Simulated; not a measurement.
# Cd3Nb, a composed functional: a self-consistent calculation at fixed positions

Program: an electronic-structure code (development build), plane waves with its own PAW datasets. The cell is a known structure type with other elements put in, at an estimated volume. It was generated, and needn't be a real material.

## Input

Lengths are in Å, energies in eV and positions fractional. Keys for the starting density, mixing and convergence are left out.

```yaml
crystal:
  lattice:
    - [4.53099749, 0.0, 0.0]
    - [0.0, 4.53099749, 0.0]
    - [0.0, 0.0, 4.53099749]
  atoms:
    - { symbol: Cd, position: [0.0, 0.5, 0.5] }
    - { symbol: Cd, position: [0.5, 0.0, 0.5] }
    - { symbol: Cd, position: [0.5, 0.5, 0.0] }
    - { symbol: Nb, position: [0.0, 0.0, 0.0] }
kpoints:
  mp_grid: { grid: [4, 4, 4], shift: [0.0, 0.0, 0.0] }
magnetization:
  spin_polarized: false
scf:
  occupations: { method: fermi_dirac }
  lower_state_search: "off"
hamiltonian:
  pseudopotentials: { kind: paw }
  xc:
    exchange: { pbe: { weight: 1.0, kappa: 0.842, mu: 0.1293 } }
    correlation: lda
basis:
  ecutwfc: 420
```

## Result

- Free energy: -29240.7868 eV per cell, -7310.1967 eV per atom (its zero depends on the PAW datasets)
- Energy extrapolated to zero smearing: -29240.7558 eV per cell
- Valence electrons: 73
- k-points at the start of the run: 10
- Spin: not polarised

Electrons near each atom are the smooth valence density's integral over a sphere (radii in Å: Cd 1.40, Nb 1.40). The spheres may overlap, only waves up to 11 Å⁻¹ are summed, and the values aren't ionic charges.

| Atom | Electrons |
|---|---|
| Cd 1 | 18.74 |
| Cd 2 | 18.74 |
| Cd 3 | 18.74 |
| Nb 4 | 10.99 |

Long-wave Fourier components of the smooth valence density, as its integral over the cell times exp(-iG·r), in electrons:

| h k l | d, Å | Re | Im |
|---|---|---|---|
| 0 0 1 | 4.531 | -7.01 | 0.00 |
| 0 1 0 | 4.531 | -7.01 | 0.00 |
| 1 0 0 | 4.531 | -7.01 | 0.00 |
| 0 1 1 | 3.204 | -6.92 | 0.00 |
| 0 1 -1 | 3.204 | -6.92 | 0.00 |
| 1 0 1 | 3.204 | -6.92 | 0.00 |
| 1 0 -1 | 3.204 | -6.92 | 0.00 |
| 1 1 0 | 3.204 | -6.92 | 0.00 |
| 1 -1 0 | 3.204 | -6.92 | 0.00 |
| 1 1 1 | 2.616 | 42.1 | 0.00 |
| 1 1 -1 | 2.616 | 42.1 | 0.00 |
| 1 -1 1 | 2.616 | 42.1 | 0.00 |
| 1 -1 -1 | 2.616 | 42.1 | 0.00 |
| 0 0 2 | 2.265 | 36.5 | 0.00 |

This state isn't known to be the ground state.
